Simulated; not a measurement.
# In5CoHo, PBE +U: a self-consistent calculation at fixed positions

Program: an electronic-structure code (development build), plane waves with its own PAW datasets. The cell is strained, with displaced atoms. It was generated, and needn't be a real material.

## Input

Lengths are in Å, energies in eV and positions fractional. Keys for the starting density, mixing and convergence are left out.

```yaml
crystal:
  lattice:
    - [4.528965, -0.013215, 0.003599]
    - [-0.013215, 4.538416, 0.015431]
    - [0.005866, 0.025151, 7.430561]
  atoms:
    - { symbol: In, position: [0.000154, 0.486331, 0.304103] }
    - { symbol: In, position: [0.473587, 0.986104, 0.303464] }
    - { symbol: In, position: [0.970735, 0.488639, 0.696537] }
    - { symbol: In, position: [0.522842, 0.986692, 0.701247] }
    - { symbol: Co, position: [0.014895, 0.966438, 0.494108], spin: 3.0 }
    - { symbol: In, position: [0.516202, 0.517018, 0.011646] }
    - { symbol: Ho, position: [0.024759, 0.980775, 0.016614], spin: 4.0 }
kpoints:
  mp_grid: { grid: [4, 4, 3], shift: [0.5, 0.5, 0.0] }
magnetization:
  spin_polarized: true
  magnetic_field: -74.69
scf:
  occupations: { method: gaussian, width: 0.1231 }
hamiltonian:
  pseudopotentials: { kind: paw }
  xc: pbe
  hubbard:
    projectors: all-electron-ortho-atomic
    sites:
      - { species: Co, l: d, u_eff: 6.31 }
      - { species: Ho, l: f, u_eff: 2.71 }
basis:
  ecutwfc: 420
```

## Result

- Free energy: -44432.3115 eV per cell, -6347.4731 eV per atom (its zero depends on the PAW datasets)
- Energy extrapolated to zero smearing: -44432.2919 eV per cell
- Valence electrons: 103
- k-points at the start of the run: 24
- Spin: collinear
- Total spin moment of the cell: about -5.2 μB

Electrons near each atom are the smooth valence density's integral over a sphere (radii in Å: In 1.40, Co 1.39, Ho 1.40). The spheres may overlap, only waves up to 11 Å⁻¹ are summed, and the values aren't ionic charges. The spin moments are the program's own, from other spheres that don't overlap.

| Atom | Electrons | Spin moment, μB |
|---|---|---|
| In 1 | 11.61 | 0.02 |
| In 2 | 11.62 | 0.02 |
| In 3 | 11.55 | 0.02 |
| In 4 | 11.55 | 0.02 |
| Co 5 | 16.58 | -1.82 |
| In 6 | 11.54 | 0.01 |
| Ho 7 | 18.99 | -3.48 |

Long-wave Fourier components of the smooth valence density, as its integral over the cell times exp(-iG·r), in electrons:

| h k l | d, Å | Re | Im |
|---|---|---|---|
| 0 0 1 | 7.430 | -0.41 | -3.33 |
| 0 1 0 | 4.538 | 21.2 | 6.33 |
| 1 0 0 | 4.529 | 21.5 | -1.41 |
| 0 1 1 | 3.885 | -6.76 | -1.52 |
| 1 0 1 | 3.870 | -12.5 | -2.36 |
| 1 0 -1 | 3.864 | -3.47 | 1.10 |
| 0 1 -1 | 3.861 | -7.31 | 1.31 |
| 0 0 2 | 3.715 | 9.57 | -3.00 |
| 1 -1 0 | 3.215 | 2.26 | -6.78 |
| 1 1 0 | 3.196 | 3.40 | -4.83 |
| 1 -1 -1 | 2.955 | 19.1 | 2.15 |
| 1 -1 1 | 2.947 | 16.5 | -2.30 |
| 1 1 1 | 2.943 | 16.4 | -4.63 |
| 1 1 -1 | 2.930 | 18.5 | 0.31 |

A later search on this cell and these settings reached a lower state, so the state above isn't the ground state. An open f shell has many self-consistent states, and a run often ends in a higher one.
